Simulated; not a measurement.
# Ti2Pr2Ge2, PBE +U: a self-consistent calculation at fixed positions

Program: an electronic-structure code (development build), plane waves with its own PAW datasets. The cell is strained, with displaced atoms. It was generated, and needn't be a real material.

## Input

Lengths are in Å, energies in eV and positions fractional. Keys for the starting density, mixing and convergence are left out.

```yaml
crystal:
  lattice:
    - [4.065349, -0.035209, 0.079924]
    - [-0.035209, 4.102051, 0.065702]
    - [0.152821, 0.125627, 7.803274]
  atoms:
    - { symbol: Ti, position: [0.766049, 0.242042, 0.014382], spin: 1.0 }
    - { symbol: Ti, position: [0.214888, 0.808246, 0.014187], spin: 1.0 }
    - { symbol: Pr, position: [0.2937, 0.325346, 0.665654], spin: 2.0 }
    - { symbol: Pr, position: [0.722981, 0.717581, 0.34936], spin: 2.0 }
    - { symbol: Ge, position: [0.233195, 0.250215, 0.21408] }
    - { symbol: Ge, position: [0.757812, 0.754858, 0.775893] }
kpoints:
  mp_grid: { grid: [5, 5, 3], shift: [0.0, 0.5, 0.0] }
magnetization:
  spin_polarized: true
scf:
  occupations: { method: fermi_dirac }
  lower_state_search: full
hamiltonian:
  pseudopotentials: { kind: paw }
  xc: pbe
  hubbard:
    projectors: all-electron-ortho-atomic
    sites: [{ species: Pr, l: f, u_eff: 3.17 }]
basis:
  ecutwfc: 420
```

## Result

- Free energy: -27460.1441 eV per cell, -4576.6907 eV per atom (its zero depends on the PAW datasets)
- Energy extrapolated to zero smearing: -27460.0380 eV per cell
- Valence electrons: 78
- k-points at the start of the run: 38
- Spin: collinear
- Total spin moment of the cell: about 4.2 μB

Electrons near each atom are the smooth valence density's integral over a sphere (radii in Å: Ti 1.40, Pr 1.40, Ge 1.40). The spheres may overlap, only waves up to 11 Å⁻¹ are summed, and the values aren't ionic charges. The spin moments are the program's own, from other spheres that don't overlap.

| Atom | Electrons | Spin moment, μB |
|---|---|---|
| Ti 1 | 11.04 | -0.25 |
| Ti 2 | 11.03 | -0.23 |
| Pr 3 | 10.49 | 2.06 |
| Pr 4 | 10.49 | 2.12 |
| Ge 5 | 13.32 | -0.01 |
| Ge 6 | 13.19 | -0.01 |

Long-wave Fourier components of the smooth valence density, as its integral over the cell times exp(-iG·r), in electrons:

| h k l | d, Å | Re | Im |
|---|---|---|---|
| 0 0 1 | 7.796 | 14.8 | -1.23 |
| 0 1 0 | 4.100 | -1.23 | 0.14 |
| 1 0 0 | 4.062 | 1.16 | 0.42 |
| 0 0 2 | 3.898 | -9.57 | -3.88 |
| 0 1 1 | 3.679 | -4.02 | -3.74 |
| 1 0 1 | 3.663 | -4.67 | -2.67 |
| 0 1 -1 | 3.581 | 16.0 | -0.46 |
| 1 0 -1 | 3.546 | 14.1 | 0.39 |
| 1 -1 0 | 2.912 | 16.8 | -1.15 |
| 0 1 2 | 2.872 | -11.9 | 0.37 |
| 1 0 2 | 2.870 | -14.4 | 0.18 |
| 1 1 0 | 2.860 | -13.6 | -0.01 |
| 0 1 -2 | 2.780 | 19.5 | -0.84 |
| 1 0 -2 | 2.759 | 17.3 | 0.72 |

This state isn't known to be the ground state. An open f shell has many self-consistent states, and a run often ends in a higher one.
